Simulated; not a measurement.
# PdMn3N, HSE06: a self-consistent calculation at fixed positions

Program: an electronic-structure code (development build), plane waves with its own PAW datasets. The cell is strained, with displaced atoms. It was generated, and needn't be a real material.

## Input

Lengths are in Å, energies in eV and positions fractional. Keys for the starting density, mixing and convergence are left out.

```yaml
crystal:
  lattice:
    - [3.847866, 0.064956, 0.073]
    - [0.064956, 4.013109, 0.036056]
    - [0.073, 0.036056, 3.869872]
  atoms:
    - { symbol: Pd, position: [0.994665, 0.040302, 0.967798], spin: 1.0 }
    - { symbol: Mn, position: [0.963317, 0.469694, 0.487471], spin: 4.5 }
    - { symbol: Mn, position: [0.485811, 0.029138, 0.518064], spin: 4.5 }
    - { symbol: Mn, position: [0.572959, 0.516739, 0.019728], spin: 4.5 }
    - { symbol: "N", position: [0.542384, 0.492803, 0.537585], spin: 0.0 }
kpoints:
  mp_grid: { grid: [5, 5, 5], shift: [0, 0, 0] }
magnetization:
  spin_polarized: true
scf:
  occupations: { method: fermi_dirac }
hamiltonian:
  pseudopotentials: { kind: paw }
  xc: hse06
basis:
  ecutwfc: 420
```

## Result

- Free energy: -19053.2049 eV per cell, -3810.6410 eV per atom (its zero depends on the PAW datasets)
- Energy extrapolated to zero smearing: -19053.1818 eV per cell
- Valence electrons: 68
- k-points at the start of the run: 63
- Spin: collinear
- Total spin moment of the cell: about 4.2 μB

Electrons near each atom are the smooth valence density's integral over a sphere (radii in Å: Pd 1.40, Mn 1.40, N 1.02). The spheres may overlap, only waves up to 11 Å⁻¹ are summed, and the values aren't ionic charges. The spin moments are the program's own, from other spheres that don't overlap.

| Atom | Electrons | Spin moment, μB |
|---|---|---|
| Pd 1 | 17.62 | 0.14 |
| Mn 2 | 15.56 | -2.75 |
| Mn 3 | 14.79 | 3.39 |
| Mn 4 | 15.02 | 3.31 |
| N 5 | 5.49 | -0.04 |

Long-wave Fourier components of the smooth valence density, as its integral over the cell times exp(-iG·r), in electrons:

| h k l | d, Å | Re | Im |
|---|---|---|---|
| 0 1 0 | 4.011 | -2.33 | -6.93 |
| 0 0 1 | 3.867 | -2.10 | 2.67 |
| 1 0 0 | 3.844 | -0.83 | 8.41 |
| 1 1 0 | 2.822 | 3.41 | -11.6 |
| 0 1 1 | 2.808 | 4.63 | 6.64 |
| 1 0 1 | 2.779 | 5.70 | 3.16 |
| 0 1 -1 | 2.760 | 2.96 | -2.30 |
| 1 -1 0 | 2.731 | 3.36 | -4.37 |
| 1 0 -1 | 2.677 | 4.34 | 1.76 |
| 1 1 1 | 2.324 | 29.3 | -2.08 |
| 1 -1 1 | 2.247 | 29.4 | 3.92 |
| 1 1 -1 | 2.238 | 29.1 | -4.16 |
| 1 -1 -1 | 2.216 | 30.0 | 1.86 |
| 0 2 0 | 2.006 | 30.1 | -4.91 |

This state isn't known to be the ground state.
